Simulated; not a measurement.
# Li2Se2O6F2, PBE: a self-consistent calculation at fixed positions

Program: an electronic-structure code (development build), plane waves with its own PAW datasets. The cell is a known structure type with other elements put in, then strained and with its atoms displaced. It was generated, and needn't be a real material.

## Input

Lengths are in Å, energies in eV and positions fractional. Keys for the starting density, mixing and convergence are left out.

```yaml
crystal:
  lattice:
    - [4.480072, 3.981739, -0.045695]
    - [4.547903, -4.057759, 0.011917]
    - [0.019697, 0.037652, -5.253831]
  atoms:
    - { symbol: Li, position: [0.18689, 0.830478, 0.998074] }
    - { symbol: Li, position: [0.788625, 0.203847, 0.017676] }
    - { symbol: Se, position: [0.278095, 0.284791, 0.727104] }
    - { symbol: Se, position: [0.726738, 0.681378, 0.28742] }
    - { symbol: O, position: [0.518806, 0.17867, 0.796919] }
    - { symbol: O, position: [0.784418, 0.450457, 0.233147] }
    - { symbol: O, position: [0.465727, 0.773784, 0.227832] }
    - { symbol: O, position: [0.214784, 0.526148, 0.785142] }
    - { symbol: F, position: [0.248379, 0.297857, 0.389944] }
    - { symbol: F, position: [0.735392, 0.745079, 0.567266] }
    - { symbol: O, position: [0.123323, 0.123877, 0.803717] }
    - { symbol: O, position: [0.866646, 0.850997, 0.184099] }
kpoints:
  mp_grid: { grid: [3, 3, 4], shift: [0.5, 0.0, 0.0] }
magnetization:
  spin_polarized: false
scf:
  occupations: { method: fermi_dirac }
  lower_state_search: "off"
hamiltonian:
  pseudopotentials: { kind: paw }
  xc: pbe
basis:
  ecutwfc: 420
```

## Result

- Free energy: -16359.2435 eV per cell, -1363.2703 eV per atom (its zero depends on the PAW datasets)
- Energy extrapolated to zero smearing: -16359.2435 eV per cell
- Valence electrons: 88
- k-points at the start of the run: 19
- Spin: not polarised

Electrons near each atom are the smooth valence density's integral over a sphere (radii in Å: Li 1.40, Se 1.40, O 0.95, F 0.96). The spheres may overlap, only waves up to 11 Å⁻¹ are summed, and the values aren't ionic charges.

| Atom | Electrons |
|---|---|
| Li 1 | 2.82 |
| Li 2 | 2.97 |
| Se 3 | 19.65 |
| Se 4 | 20.84 |
| O 5 | 5.89 |
| O 6 | 6.18 |
| O 7 | 5.81 |
| O 8 | 5.98 |
| F 9 | 6.71 |
| F 10 | 6.98 |
| O 11 | 6.07 |
| O 12 | 6.04 |

Long-wave Fourier components of the smooth valence density, as its integral over the cell times exp(-iG·r), in electrons:

| h k l | d, Å | Re | Im |
|---|---|---|---|
| 0 1 0 | 6.054 | -9.33 | -0.52 |
| 1 0 0 | 5.953 | -4.46 | -0.25 |
| 0 0 1 | 5.253 | -3.01 | -1.74 |
| 1 1 0 | 4.513 | -32.4 | -1.49 |
| 1 -1 0 | 4.019 | 33.7 | -0.82 |
| 0 1 -1 | 3.979 | -24.2 | -7.48 |
| 1 0 1 | 3.970 | 35.6 | -2.20 |
| 0 1 1 | 3.957 | 36.5 | 3.13 |
| 1 0 -1 | 3.909 | -29.1 | -1.70 |
| 1 1 1 | 3.437 | -2.66 | -0.12 |
| 1 1 -1 | 3.410 | 34.8 | 3.25 |
| 1 -1 1 | 3.215 | -17.0 | -2.08 |
| 1 -1 -1 | 3.170 | -11.1 | -1.43 |
| 0 2 0 | 3.027 | -29.3 | -1.42 |

This state isn't known to be the ground state.
